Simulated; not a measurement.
# S2Ga2Mn2, PBE0: a self-consistent calculation at fixed positions

Program: an electronic-structure code (development build), plane waves with its own PAW datasets. The cell is a known structure type with other elements put in, at an estimated volume. It was generated, and needn't be a real material.

## Input

Lengths are in Å, energies in eV and positions fractional. Keys for the starting density, mixing and convergence are left out.

```yaml
crystal:
  lattice:
    - [3.48344255, 0.0, 0.0]
    - [0.0, 3.48344255, 0.0]
    - [0.0, 0.0, 7.91736032]
  atoms:
    - { symbol: S, position: [0.0, 0.5, 0.622] }
    - { symbol: S, position: [0.5, 0.0, 0.378] }
    - { symbol: Ga, position: [0.0, 0.0, 0.0] }
    - { symbol: Ga, position: [0.5, 0.5, 0.0] }
    - { symbol: Mn, position: [0.0, 0.5, 0.2725], spin: 3.15 }
    - { symbol: Mn, position: [0.5, 0.0, 0.7275], spin: -3.15 }
  symmetry: { detect: false, time_reversal: true }
kpoints:
  mp_grid: { grid: [3, 3, 1], shift: [0, 0, 0] }
magnetization:
  spin_polarized: true
scf:
  occupations: { method: fermi_dirac }
hamiltonian:
  pseudopotentials: { kind: paw }
  xc: pbe0
basis:
  ecutwfc: 420
```

## Result

The hybrid ran on the mesh above. Its free energy and density were then corrected to a 5×5×3 mesh, by adding the change that a PBE run showed between the two meshes.

- Free energy: -17170.1893 eV per cell, -2861.6982 eV per atom (its zero depends on the PAW datasets)
- Valence electrons: 68
- k-points at the start of the run: 5
- Spin: collinear
- Total spin moment of the cell: about 0.8 μB

Electrons near each atom are the smooth valence density's integral over a sphere (radii in Å: S 1.32, Ga 1.40, Mn 1.40). The spheres may overlap, only waves up to 11 Å⁻¹ are summed, and the values aren't ionic charges. The spin moments are the program's own, from other spheres that don't overlap.

| Atom | Electrons | Spin moment, μB |
|---|---|---|
| S 1 | 5.32 | 0.25 |
| S 2 | 5.34 | 0.24 |
| Ga 3 | 12.31 | 0.04 |
| Ga 4 | 12.31 | 0.04 |
| Mn 5 | 13.99 | 4.24 |
| Mn 6 | 13.99 | -4.15 |

Long-wave Fourier components of the smooth valence density, as its integral over the cell times exp(-iG·r), in electrons:

| h k l | d, Å | Re | Im |
|---|---|---|---|
| 0 0 1 | 7.917 | 12.6 | -0.01 |
| 0 0 2 | 3.959 | -1.84 | 0.05 |
| 1 0 0 | 3.483 | 0.03 | 0.00 |
| 0 1 1 | 3.188 | -0.02 | 17.1 |
| 0 1 -1 | 3.188 | -0.02 | -17.1 |
| 1 0 1 | 3.188 | -0.01 | -17.0 |
| 1 0 -1 | 3.188 | -0.01 | 17.0 |
| 0 0 3 | 2.639 | 27.4 | -0.01 |
| 0 1 2 | 2.615 | 0.01 | -1.21 |
| 0 1 -2 | 2.615 | 0.01 | 1.21 |
| 1 0 2 | 2.615 | 0.00 | 1.17 |
| 1 0 -2 | 2.615 | 0.00 | -1.17 |
| 1 1 0 | 2.463 | -5.38 | 0.00 |
| 1 -1 0 | 2.463 | -5.46 | 0.00 |

This state isn't known to be the ground state.
